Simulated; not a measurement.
# Sb2Mn2S7, a composed functional: a self-consistent calculation at fixed positions

Program: an electronic-structure code (development build), plane waves with its own PAW datasets. The cell is a known structure type with other elements put in, at an estimated volume. It was generated, and needn't be a real material.

## Input

Lengths are in Å, energies in eV and positions fractional. Keys for the starting density, mixing and convergence are left out.

```yaml
crystal:
  lattice:
    - [4.209368, 5.464115, 0.0]
    - [4.209368, -5.464115, 0.0]
    - [1.319498, 0.0, -5.844128]
  atoms:
    - { symbol: Sb, position: [0.77188, 0.77188, 0.4066] }
    - { symbol: Sb, position: [0.22812, 0.22812, 0.5934] }
    - { symbol: Mn, position: [0.69269, 0.30731, 0.0] }
    - { symbol: Mn, position: [0.30731, 0.69269, 0.0] }
    - { symbol: S, position: [0.6069, 0.6069, 0.7208] }
    - { symbol: S, position: [0.3931, 0.3931, 0.2792] }
    - { symbol: S, position: [0.0, 0.0, 0.5] }
    - { symbol: S, position: [0.6086, 0.926, 0.2164] }
    - { symbol: S, position: [0.074, 0.3914, 0.7836] }
    - { symbol: S, position: [0.3914, 0.074, 0.7836] }
    - { symbol: S, position: [0.926, 0.6086, 0.2164] }
kpoints:
  mp_grid: { grid: [3, 3, 3], shift: [0.0, 0.0, 0.0] }
magnetization:
  spin_polarized: false
scf:
  occupations: { method: methfessel_paxton, width: 0.1126 }
  lower_state_search: "off"
hamiltonian:
  pseudopotentials: { kind: paw }
  xc: { exchange: { rpbe: 0.73, pbe: 0.27 }, correlation: lyp }
basis:
  ecutwfc: 420
```

## Result

- Free energy: -27106.8247 eV per cell, -2464.2568 eV per atom (its zero depends on the PAW datasets)
- Energy extrapolated to zero smearing: -27106.8222 eV per cell
- Valence electrons: 102
- k-points at the start of the run: 10
- Spin: not polarised

Electrons near each atom are the smooth valence density's integral over a sphere (radii in Å: Sb 1.40, Mn 1.40, S 1.32). The spheres may overlap, only waves up to 11 Å⁻¹ are summed, and the values aren't ionic charges.

| Atom | Electrons |
|---|---|
| Sb 1 | 14.28 |
| Sb 2 | 14.28 |
| Mn 3 | 13.82 |
| Mn 4 | 13.82 |
| S 5 | 5.61 |
| S 6 | 5.61 |
| S 7 | 5.94 |
| S 8 | 5.58 |
| S 9 | 5.58 |
| S 10 | 5.58 |
| S 11 | 5.58 |

Long-wave Fourier components of the smooth valence density, as its integral over the cell times exp(-iG·r), in electrons:

| h k l | d, Å | Re | Im |
|---|---|---|---|
| 0 1 0 | 6.565 | -7.67 | 0.00 |
| 1 0 0 | 6.565 | -7.67 | 0.00 |
| 0 0 1 | 5.844 | 3.13 | 0.00 |
| 1 -1 0 | 5.464 | 11.2 | 0.00 |
| 0 1 1 | 4.806 | 2.16 | 0.00 |
| 1 0 1 | 4.806 | 2.16 | 0.00 |
| 1 1 0 | 4.106 | -6.34 | 0.00 |
| 0 1 -1 | 4.027 | -28.3 | 0.00 |
| 1 0 -1 | 4.027 | -28.3 | 0.00 |
| 1 -1 1 | 3.991 | -41.8 | 0.00 |
| 1 -1 -1 | 3.991 | -41.8 | 0.00 |
| 1 1 1 | 3.773 | 45.7 | 0.00 |
| 1 -2 0 | 3.330 | 18.9 | 0.00 |
| 2 -1 0 | 3.330 | 18.9 | 0.00 |

This state isn't known to be the ground state.
